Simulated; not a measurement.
# SiIr3, r2SCAN: a self-consistent calculation at fixed positions

Program: an electronic-structure code (development build), plane waves with its own PAW datasets. The system is an isolated atom, molecule or cluster in a periodic box.

## Input

Lengths are in Å, energies in eV and positions fractional. Keys for the starting density, mixing and convergence are left out.

```yaml
crystal:
  lattice:
    - [11.104161, 0.0, 0.0]
    - [0.0, 11.104161, 0.0]
    - [0.0, 0.0, 11.104161]
  atoms:
    - { symbol: Si, position: [0.5, 0.5, 0.5] }
    - { symbol: Ir, position: [0.655985287, 0.498207699, 0.352625218], spin: 1 }
    - { symbol: Ir, position: [0.409984135, 0.355961623, 0.629874789], spin: 1 }
    - { symbol: Ir, position: [0.409984135, 0.640453776, 0.629874789], spin: 1 }
kpoints:
  mp_grid: { grid: [1, 1, 1], shift: [0.0, 0.0, 0.0] }
magnetization:
  spin_polarized: true
scf:
  occupations: { method: methfessel_paxton, width: 0.1687 }
hamiltonian:
  pseudopotentials: { kind: paw }
  xc: r2scan
total_charge: 1
basis:
  ecutwfc: 500
```

## Result

- Free energy: -36465.5092 eV per cell, -9116.3773 eV per atom (its zero depends on the PAW datasets)
- Energy extrapolated to zero smearing: -36465.5129 eV per cell
- Valence electrons: 54
- k-points at the start of the run: 1
- Spin: collinear
- Total spin moment of the cell: about 6.0 μB

Electrons near each atom are the smooth valence density's integral over a sphere (radii in Å: Si 1.40, Ir 1.40). The spheres may overlap, only waves up to 11 Å⁻¹ are summed, and the values aren't ionic charges. The spin moments are the program's own, from other spheres that don't overlap.

| Atom | Electrons | Spin moment, μB |
|---|---|---|
| Si 1 | 3.37 | -0.08 |
| Ir 2 | 15.47 | 1.25 |
| Ir 3 | 15.44 | 1.47 |
| Ir 4 | 15.50 | 1.30 |

Long-wave Fourier components of the smooth valence density, as its integral over the cell times exp(-iG·r), in electrons:

| h k l | d, Å | Re | Im |
|---|---|---|---|
| 0 0 1 | 11.104 | -35.3 | 10.6 |
| 0 1 0 | 11.104 | -39.8 | -0.36 |
| 1 0 0 | 11.104 | -39.7 | -3.91 |
| 0 1 1 | 7.852 | 25.9 | -1.78 |
| 0 1 -1 | 7.852 | 25.9 | 2.20 |
| 1 0 1 | 7.852 | 48.4 | -8.43 |
| 1 0 -1 | 7.852 | 4.42 | 15.7 |
| 1 1 0 | 7.852 | 28.3 | -2.04 |
| 1 -1 0 | 7.852 | 28.2 | -2.51 |
| 1 1 1 | 6.411 | -35.8 | 5.11 |
| 1 1 -1 | 6.411 | -1.79 | -4.31 |
| 1 -1 1 | 6.411 | -35.7 | 5.77 |
| 1 -1 -1 | 6.411 | -1.84 | -4.42 |
| 0 0 2 | 5.552 | -2.54 | -14.8 |

A later search on this cell and these settings reached a state 29 meV per atom lower, so the state above isn't the ground state.
